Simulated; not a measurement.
# Ba2Na2Sb2, LDA with spin-orbit coupling: a self-consistent calculation at fixed positions

Program: an electronic-structure code (development build), plane waves with its own PAW datasets. The cell is a known structure type with other elements put in, at an estimated volume. It was generated, and needn't be a real material.

## Input

Lengths are in Å, energies in eV and positions fractional. Keys for the starting density, mixing and convergence are left out.

```yaml
crystal:
  lattice:
    - [5.117252, 0.0, 0.0]
    - [0.0, 5.117252, 0.0]
    - [0.0, 0.0, 8.40228]
  atoms:
    - { symbol: Ba, position: [0.0, 0.0, 0.0] }
    - { symbol: Ba, position: [0.5, 0.5, 0.0] }
    - { symbol: Na, position: [0.5, 0.0, 0.63839] }
    - { symbol: Na, position: [0.0, 0.5, 0.36161] }
    - { symbol: Sb, position: [0.5, 0.0, 0.22429] }
    - { symbol: Sb, position: [0.0, 0.5, 0.77571] }
kpoints:
  mp_grid: { grid: [4, 4, 2], shift: [0.5, 0.5, 0.5] }
magnetization:
  noncollinear: true
  spin_orbit: true
scf:
  occupations: { method: fermi_dirac }
hamiltonian:
  pseudopotentials: { kind: paw_fr }
  xc: lda
basis:
  ecutwfc: 420
```

## Result

- Free energy: -27180.4918 eV per cell, -4530.0820 eV per atom (its zero depends on the PAW datasets)
- Energy extrapolated to zero smearing: -27180.4753 eV per cell
- Valence electrons: 68
- k-points at the start of the run: 3
- Spin: spinor wavefunctions, with every site's spin moment under 0.01 μB

Electrons near each atom are the smooth valence density's integral over a sphere (radii in Å: Ba 1.40, Na 1.40, Sb 1.40). The spheres may overlap, only waves up to 11 Å⁻¹ are summed, and the values aren't ionic charges.

| Atom | Electrons |
|---|---|
| Ba 1 | 7.51 |
| Ba 2 | 7.51 |
| Na 3 | 8.14 |
| Na 4 | 8.14 |
| Sb 5 | 13.28 |
| Sb 6 | 13.28 |

Long-wave Fourier components of the smooth valence density, as the integral over the cell of the density times exp(-iG·r), in electrons:

| h k l | d, Å | Re | Im |
|---|---|---|---|
| 0 0 1 | 8.402 | 10.5 | 0.00 |
| 0 1 1 | 4.370 | 0.00 | -11.5 |
| 0 1 -1 | 4.370 | 0.00 | 11.5 |
| 1 0 1 | 4.370 | 0.00 | 11.5 |
| 1 0 -1 | 4.370 | 0.00 | -11.5 |
| 0 0 2 | 4.201 | -13.0 | 0.00 |
| 1 1 0 | 3.618 | -25.5 | 0.00 |
| 1 -1 0 | 3.618 | -25.5 | 0.00 |
| 1 1 1 | 3.323 | 13.8 | 0.00 |
| 1 1 -1 | 3.323 | 13.8 | 0.00 |
| 1 -1 1 | 3.323 | 13.8 | 0.00 |
| 1 -1 -1 | 3.323 | 13.8 | 0.00 |
| 0 1 2 | 3.247 | 0.00 | -19.7 |
| 0 1 -2 | 3.247 | 0.00 | 19.7 |

This state isn't known to be the ground state.
